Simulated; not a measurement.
# B2I6, PBE: a self-consistent calculation at fixed positions

Program: an electronic-structure code (development build), plane waves with its own PAW datasets. The cell matches entry 1511188 of the Crystallography Open Database, at 1.036 times its volume per atom.

## Input

Lengths are in Å, energies in eV and positions fractional. Keys for the starting density, mixing and convergence are left out.

```yaml
crystal:
  lattice:
    - [7.073332, 0.0, 0.0]
    - [-3.536666, 6.125688, 0.0]
    - [0.0, 0.0, 7.451033]
  atoms:
    - { symbol: B, position: [0.3333, 0.6667, 0.25] }
    - { symbol: B, position: [0.6666, 0.3333, 0.75] }
    - { symbol: I, position: [0.0393, 0.357, 0.25] }
    - { symbol: I, position: [0.6823, 0.0393, 0.75] }
    - { symbol: I, position: [0.643, 0.6823, 0.25] }
    - { symbol: I, position: [0.9607, 0.643, 0.75] }
    - { symbol: I, position: [0.3177, 0.9607, 0.25] }
    - { symbol: I, position: [0.357, 0.3177, 0.75] }
kpoints:
  mp_grid: { grid: [3, 3, 3], shift: [0.0, 0.0, 0.5] }
magnetization:
  spin_polarized: false
scf:
  occupations: { method: gaussian, width: 0.0393 }
  lower_state_search: "off"
hamiltonian:
  pseudopotentials: { kind: paw }
  xc: pbe
basis:
  ecutwfc: 420
```

## Result

- Free energy: -45389.6385 eV per cell, -5673.7048 eV per atom (its zero depends on the PAW datasets)
- Energy extrapolated to zero smearing: -45389.6385 eV per cell
- Valence electrons: 108
- k-points at the start of the run: 10
- Spin: not polarised

Electrons near each atom are the smooth valence density's integral over a sphere (radii in Å: B 1.15, I 1.40). The spheres may overlap, only waves up to 11 Å⁻¹ are summed, and the values aren't ionic charges.

| Atom | Electrons |
|---|---|
| B 1 | 2.78 |
| B 2 | 2.78 |
| I 3 | 15.13 |
| I 4 | 15.13 |
| I 5 | 15.13 |
| I 6 | 15.13 |
| I 7 | 15.13 |
| I 8 | 15.13 |

Long-wave Fourier components of the smooth valence density, as its integral over the cell times exp(-iG·r), in electrons:

| h k l | d, Å | Re | Im |
|---|---|---|---|
| 0 1 0 | 6.126 | -4.33 | 0.00 |
| 1 0 0 | 6.126 | -4.33 | 0.00 |
| 1 -1 0 | 6.126 | -4.33 | 0.00 |
| 0 1 1 | 4.732 | 13.6 | 0.00 |
| 0 1 -1 | 4.732 | -13.6 | 0.00 |
| 1 0 1 | 4.732 | -13.6 | 0.00 |
| 1 0 -1 | 4.732 | 13.6 | 0.00 |
| 1 -1 1 | 4.732 | 13.6 | 0.00 |
| 1 -1 -1 | 4.732 | -13.6 | 0.00 |
| 0 0 2 | 3.725 | -74.4 | 0.00 |
| 1 1 0 | 3.537 | -29.6 | 0.00 |
| 1 -2 0 | 3.537 | -29.6 | 0.00 |
| 2 -1 0 | 3.537 | -29.6 | 0.00 |
| 1 1 1 | 3.195 | -52.8 | 0.00 |

This state isn't known to be the ground state.
